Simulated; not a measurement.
# Ba2CuWO6, a composed functional +U: a self-consistent calculation at fixed positions

Program: an electronic-structure code (development build), plane waves with its own PAW datasets. The cell is strained, with displaced atoms. It was generated, and needn't be a real material.

## Input

Lengths are in Å, energies in eV and positions fractional. Keys for the starting density, mixing and convergence are left out.

```yaml
crystal:
  lattice:
    - [0.011797, 5.56596, -0.019925]
    - [5.375408, 0.011797, 0.000537]
    - [2.693185, 2.804341, -4.264785]
  atoms:
    - { symbol: Ba, position: [0.750162, 0.244923, 0.507312] }
    - { symbol: Ba, position: [0.247834, 0.745741, 0.504422] }
    - { symbol: Cu, position: [0.998989, 0.996117, 0.99953] }
    - { symbol: W, position: [0.497454, 0.505161, 0.99889] }
    - { symbol: O, position: [0.242892, 0.276624, 0.998045] }
    - { symbol: O, position: [0.271118, 0.758919, 0.00212] }
    - { symbol: O, position: [0.766234, 0.72408, 0.002321] }
    - { symbol: O, position: [0.720684, 0.232732, 0.004229] }
    - { symbol: O, position: [0.274548, 0.284896, 0.442574] }
    - { symbol: O, position: [0.72578, 0.727771, 0.556248] }
kpoints:
  mp_grid: { grid: [4, 4, 4], shift: [0.5, 0.0, 0.5] }
magnetization:
  spin_polarized: false
scf:
  occupations: { method: fermi_dirac, width: 0.0229 }
  lower_state_search: "off"
hamiltonian:
  pseudopotentials: { kind: paw }
  xc: { exchange: r2scan, correlation: pbe }
  hubbard:
    projectors: all-electron-ortho-atomic
    sites:
      - { species: Cu, l: d, u_eff: 3.34 }
      - { species: W, l: d, u_eff: 1.86 }
basis:
  ecutwfc: 500
```

## Result

- Free energy: -32371.4768 eV per cell, -3237.1477 eV per atom (its zero depends on the PAW datasets)
- Energy extrapolated to zero smearing: -32371.4722 eV per cell
- Valence electrons: 89
- k-points at the start of the run: 32
- Spin: not polarised

Electrons near each atom are the smooth valence density's integral over a sphere (radii in Å: Ba 1.40, Cu 1.40, W 1.40, O 0.95). The spheres may overlap, only waves up to 11 Å⁻¹ are summed, and the values aren't ionic charges.

| Atom | Electrons |
|---|---|
| Ba 1 | 7.43 |
| Ba 2 | 7.43 |
| Cu 3 | 18.88 |
| W 4 | 13.83 |
| O 5 | 5.82 |
| O 6 | 5.84 |
| O 7 | 5.81 |
| O 8 | 5.80 |
| O 9 | 5.83 |
| O 10 | 5.83 |

Eigenvalues of the Hubbard occupation matrices (for one spin):

- Cu 3 3d: 0.73 0.99 0.99 0.99 0.99
- W 4 5d: 0.35 0.36 0.36 0.39 0.40

Long-wave Fourier components of the smooth valence density, as its integral over the cell times exp(-iG·r), in electrons:

| h k l | d, Å | Re | Im |
|---|---|---|---|
| 1 0 1 | 4.673 | 3.47 | -0.08 |
| 1 0 0 | 4.643 | 4.11 | -0.10 |
| 0 1 0 | 4.545 | 3.85 | 0.81 |
| 0 1 1 | 4.544 | 3.98 | 0.77 |
| 0 0 1 | 4.255 | 25.9 | 0.27 |
| 1 1 1 | 3.875 | 24.8 | 0.74 |
| 1 -1 0 | 3.858 | 24.8 | 0.52 |
| 1 1 2 | 2.872 | 18.8 | 0.94 |
| 1 -1 1 | 2.866 | 18.7 | -0.61 |
| 1 1 0 | 2.858 | 18.5 | 1.61 |
| 1 -1 -1 | 2.851 | 18.5 | -0.61 |
| 2 0 1 | 2.783 | 18.4 | 0.60 |
| 0 2 1 | 2.688 | 17.6 | -0.40 |
| 1 0 2 | 2.535 | 11.6 | -0.01 |

This state isn't known to be the ground state.
